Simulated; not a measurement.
# Eu2O2I2, r2SCAN: a self-consistent calculation at fixed positions

Program: an electronic-structure code (development build), plane waves with its own PAW datasets. The cell is strained, with displaced atoms. It was generated, and needn't be a real material.

## Input

Lengths are in Å, energies in eV and positions fractional. Keys for the starting density, mixing and convergence are left out.

```yaml
crystal:
  lattice:
    - [4.1298, 0.010529, -0.00882]
    - [0.010529, 4.003884, -0.026849]
    - [-0.020291, -0.061767, 9.422349]
  atoms:
    - { symbol: Eu, position: [0.019355, 0.499724, 0.132031] }
    - { symbol: Eu, position: [0.503111, 0.990293, 0.862796] }
    - { symbol: O, position: [0.983134, 0.011464, 0.014058] }
    - { symbol: O, position: [0.516797, 0.470701, 0.991509] }
    - { symbol: I, position: [0.009515, 0.468223, 0.66809] }
    - { symbol: I, position: [0.473803, 0.001358, 0.328239] }
kpoints:
  mp_grid: { grid: [4, 5, 2], shift: [0.5, 0.5, 0.5] }
magnetization:
  spin_polarized: false
scf:
  occupations: { method: fermi_dirac }
  lower_state_search: standard
hamiltonian:
  pseudopotentials: { kind: paw }
  xc: r2scan
basis:
  ecutwfc: 500
```

## Result

- Free energy: -33750.0221 eV per cell, -5625.0037 eV per atom (its zero depends on the PAW datasets)
- Energy extrapolated to zero smearing: -33750.0164 eV per cell
- Valence electrons: 80
- k-points at the start of the run: 20
- Spin: not polarised

Electrons near each atom are the smooth valence density's integral over a sphere (radii in Å: Eu 1.40, O 0.95, I 1.40). The spheres may overlap, only waves up to 11 Å⁻¹ are summed, and the values aren't ionic charges.

| Atom | Electrons |
|---|---|
| Eu 1 | 14.62 |
| Eu 2 | 14.58 |
| O 3 | 5.68 |
| O 4 | 5.67 |
| I 5 | 15.13 |
| I 6 | 15.14 |

Long-wave Fourier components of the smooth valence density, as its integral over the cell times exp(-iG·r), in electrons:

| h k l | d, Å | Re | Im |
|---|---|---|---|
| 0 0 1 | 9.422 | 17.1 | -0.07 |
| 0 0 2 | 4.711 | -6.57 | -0.81 |
| 1 0 0 | 4.130 | 0.06 | -2.96 |
| 0 1 0 | 4.004 | 0.31 | -3.23 |
| 1 0 -1 | 3.788 | 2.20 | -1.78 |
| 1 0 1 | 3.776 | -2.39 | 4.93 |
| 0 1 -1 | 3.702 | -1.57 | 5.01 |
| 0 1 1 | 3.667 | 1.35 | -4.33 |
| 0 0 3 | 3.141 | 13.8 | -0.57 |
| 1 0 -2 | 3.112 | 1.38 | 40.7 |
| 1 0 2 | 3.099 | 0.48 | -35.8 |
| 0 1 -2 | 3.071 | 1.14 | -35.4 |
| 0 1 2 | 3.031 | -3.32 | 34.7 |
| 1 1 0 | 2.882 | -28.7 | -1.65 |

This state isn't known to be the ground state.
